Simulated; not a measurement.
# Cu2S2, r2SCAN: a self-consistent calculation at fixed positions

Program: an electronic-structure code (development build), plane waves with its own PAW datasets. The cell is a known structure type with other elements put in, at an estimated volume. It was generated, and needn't be a real material.

## Input

Lengths are in Å, energies in eV and positions fractional. Keys for the starting density, mixing and convergence are left out.

```yaml
crystal:
  lattice:
    - [1.86484687, 3.23000707, 0.0]
    - [-1.86484687, 3.23000707, 0.0]
    - [0.0, 0.0, 6.0877668]
  atoms:
    - { symbol: Cu, position: [0.33333, 0.33334, 0.0] }
    - { symbol: Cu, position: [0.66666, 0.66667, 0.5] }
    - { symbol: S, position: [0.33333, 0.33334, 0.385] }
    - { symbol: S, position: [0.66666, 0.66667, 0.885] }
kpoints:
  mp_grid: { grid: [6, 6, 3], shift: [0.0, 0.0, 0.0] }
magnetization:
  spin_polarized: true
scf:
  occupations: { method: fermi_dirac, width: 0.0763 }
hamiltonian:
  pseudopotentials: { kind: paw }
  xc: r2scan
basis:
  ecutwfc: 500
```

## Result

- Free energy: -15075.0503 eV per cell, -3768.7626 eV per atom (its zero depends on the PAW datasets)
- Energy extrapolated to zero smearing: -15075.0099 eV per cell
- Valence electrons: 50
- k-points at the start of the run: 14
- Spin: collinear, with every site's spin moment under 0.01 μB

Electrons near each atom are the smooth valence density's integral over a sphere (radii in Å: Cu 1.40, S 1.32). The spheres may overlap, only waves up to 11 Å⁻¹ are summed, and the values aren't ionic charges.

| Atom | Electrons |
|---|---|
| Cu 1 | 18.79 |
| Cu 2 | 18.79 |
| S 3 | 5.40 |
| S 4 | 5.40 |

Long-wave Fourier components of the smooth valence density, as its integral over the cell times exp(-iG·r), in electrons:

| h k l | d, Å | Re | Im |
|---|---|---|---|
| 0 1 0 | 3.230 | -17.9 | 0.00 |
| 1 1 0 | 3.230 | -17.9 | 0.00 |
| 1 0 0 | 3.230 | -17.9 | 0.00 |
| 0 0 2 | 3.044 | 29.9 | 5.27 |
| 0 1 1 | 2.853 | -2.70 | -21.5 |
| 0 1 -1 | 2.853 | 2.70 | -21.5 |
| 1 1 1 | 2.853 | 2.70 | 21.5 |
| 1 1 -1 | 2.853 | -2.70 | 21.5 |
| 1 0 1 | 2.853 | -2.70 | -21.5 |
| 1 0 -1 | 2.853 | 2.70 | -21.5 |
| 0 1 2 | 2.215 | -12.4 | -1.20 |
| 0 1 -2 | 2.215 | -12.4 | 1.20 |
| 1 0 2 | 2.215 | -12.4 | -1.20 |
| 1 0 -2 | 2.215 | -12.4 | 1.20 |

This state isn't known to be the ground state.
